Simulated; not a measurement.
# Cl5BrCs2NaTb, revPBE: a self-consistent calculation at fixed positions

Program: an electronic-structure code (development build), plane waves with its own PAW datasets. The cell is a crystal's, with a point defect. It was generated, and needn't be a real material.

## Input

Lengths are in Å, energies in eV and positions fractional. Keys for the starting density, mixing and convergence are left out.

```yaml
crystal:
  lattice:
    - [0.03816, 5.355923, 5.449194]
    - [5.396853, 0.025052, 5.462302]
    - [5.425797, 5.397976, -0.003893]
  atoms:
    - { symbol: Cl, position: [0.748389, 0.264188, 0.263574] }
    - { symbol: Br, position: [0.251428, 0.75238, 0.222553] }
    - { symbol: Cl, position: [0.23329, 0.746609, 0.793224] }
    - { symbol: Cl, position: [0.759921, 0.244519, 0.754684] }
    - { symbol: Cl, position: [0.264172, 0.242835, 0.731814] }
    - { symbol: Cl, position: [0.742747, 0.729958, 0.267204] }
    - { symbol: Cs, position: [0.242633, 0.261217, 0.246219] }
    - { symbol: Cs, position: [0.759896, 0.749747, 0.747272] }
    - { symbol: Na, position: [0.524234, 0.479692, 0.525203] }
    - { symbol: Tb, position: [0.034894, 0.008402, 0.961669] }
kpoints:
  mp_grid: { grid: [3, 3, 3], shift: [0.0, 0.5, 0.5] }
magnetization:
  spin_polarized: false
scf:
  occupations: { method: methfessel_paxton, width: 0.0727 }
  lower_state_search: "off"
hamiltonian:
  pseudopotentials: { kind: paw }
  xc: revpbe
total_charge: 1
basis:
  ecutwfc: 420
```

## Result

- Free energy: -31010.2661 eV per cell, -3101.0266 eV per atom (its zero depends on the PAW datasets)
- Energy extrapolated to zero smearing: -31010.2665 eV per cell
- Valence electrons: 87
- k-points at the start of the run: 14
- Spin: not polarised

Electrons near each atom are the smooth valence density's integral over a sphere (radii in Å: Cl 1.28, Br 1.40, Cs 1.40, Na 1.40, Tb 1.40). The spheres may overlap, only waves up to 11 Å⁻¹ are summed, and the values aren't ionic charges.

| Atom | Electrons |
|---|---|
| Cl 1 | 6.14 |
| Br 2 | 6.08 |
| Cl 3 | 6.29 |
| Cl 4 | 6.22 |
| Cl 5 | 6.23 |
| Cl 6 | 6.14 |
| Cs 7 | 6.68 |
| Cs 8 | 6.68 |
| Na 9 | 8.36 |
| Tb 10 | 16.89 |

Long-wave Fourier components of the smooth valence density, as its integral over the cell times exp(-iG·r), in electrons:

| h k l | d, Å | Re | Im |
|---|---|---|---|
| 0 0 1 | 6.270 | 8.84 | 5.24 |
| 1 1 1 | 6.263 | 9.21 | 1.35 |
| 0 1 0 | 6.224 | 6.92 | -2.22 |
| 1 0 0 | 6.204 | 8.71 | -1.83 |
| 1 1 0 | 5.458 | 21.7 | -4.69 |
| 0 1 1 | 5.392 | 22.2 | 7.23 |
| 1 0 1 | 5.364 | 22.7 | -4.21 |
| 1 2 1 | 3.839 | 19.9 | -1.24 |
| 1 0 -1 | 3.832 | 18.7 | -9.15 |
| 0 1 -1 | 3.832 | 19.9 | -1.32 |
| 1 1 2 | 3.827 | 20.8 | 3.18 |
| 2 1 1 | 3.820 | 19.9 | -7.42 |
| 1 -1 0 | 3.779 | 20.2 | -5.51 |
| 1 1 -1 | 3.287 | 7.96 | -7.30 |

This state isn't known to be the ground state.
